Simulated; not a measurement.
# ZrRb2Cl6, PBE: a self-consistent calculation at fixed positions

Program: an electronic-structure code (development build), plane waves with its own PAW datasets. The cell is strained, with displaced atoms. It was generated, and needn't be a real material.

## Input

Lengths are in Å, energies in eV and positions fractional. Keys for the starting density, mixing and convergence are left out.

```yaml
crystal:
  lattice:
    - [0.007944, 5.166048, 5.168186]
    - [5.229484, 0.005052, 5.171077]
    - [5.245543, 5.184999, -0.011007]
  atoms:
    - { symbol: Zr, position: [0.018655, 0.005417, 0.983079] }
    - { symbol: Rb, position: [0.206378, 0.2371, 0.287819] }
    - { symbol: Rb, position: [0.756095, 0.722789, 0.749164] }
    - { symbol: Cl, position: [0.831795, 0.249929, 0.233592] }
    - { symbol: Cl, position: [0.232703, 0.760997, 0.227418] }
    - { symbol: Cl, position: [0.202, 0.759464, 0.807413] }
    - { symbol: Cl, position: [0.805513, 0.234232, 0.703852] }
    - { symbol: Cl, position: [0.217216, 0.2515, 0.763889] }
    - { symbol: Cl, position: [0.714756, 0.788749, 0.253728] }
kpoints:
  mp_grid: { grid: [3, 3, 3], shift: [0.0, 0.0, 0.0] }
magnetization:
  spin_polarized: false
scf:
  occupations: { method: fermi_dirac }
  lower_state_search: "off"
hamiltonian:
  pseudopotentials: { kind: paw }
  xc: pbe
basis:
  ecutwfc: 420
```

## Result

- Free energy: -17212.1450 eV per cell, -1912.4606 eV per atom (its zero depends on the PAW datasets)
- Energy extrapolated to zero smearing: -17212.1450 eV per cell
- Valence electrons: 72
- k-points at the start of the run: 14
- Spin: not polarised

Electrons near each atom are the smooth valence density's integral over a sphere (radii in Å: Zr 1.40, Rb 1.40, Cl 1.28). The spheres may overlap, only waves up to 11 Å⁻¹ are summed, and the values aren't ionic charges.

| Atom | Electrons |
|---|---|
| Zr 1 | 10.17 |
| Rb 2 | 7.47 |
| Rb 3 | 7.43 |
| Cl 4 | 6.24 |
| Cl 5 | 6.27 |
| Cl 6 | 6.34 |
| Cl 7 | 6.24 |
| Cl 8 | 6.30 |
| Cl 9 | 6.19 |

Long-wave Fourier components of the smooth valence density, as the integral over the cell of the density times exp(-iG·r), in electrons:

| h k l | d, Å | Re | Im |
|---|---|---|---|
| 0 0 1 | 6.015 | 9.98 | 0.45 |
| 1 1 1 | 5.998 | 9.70 | 0.23 |
| 0 1 0 | 5.990 | 11.6 | -0.65 |
| 1 0 0 | 5.986 | 18.9 | -1.51 |
| 0 1 1 | 5.234 | 7.14 | 2.79 |
| 1 1 0 | 5.175 | 6.41 | -8.15 |
| 1 0 1 | 5.173 | 6.60 | -2.01 |
| 1 1 2 | 3.688 | 9.51 | 0.90 |
| 1 0 -1 | 3.683 | 8.95 | -4.69 |
| 1 2 1 | 3.677 | 8.67 | 6.64 |
| 1 -1 0 | 3.671 | 9.12 | 4.03 |
| 0 1 -1 | 3.663 | 8.12 | 4.78 |
| 2 1 1 | 3.654 | 6.82 | -3.57 |
| 0 1 2 | 3.155 | 3.11 | 1.37 |

This state isn't known to be the ground state.
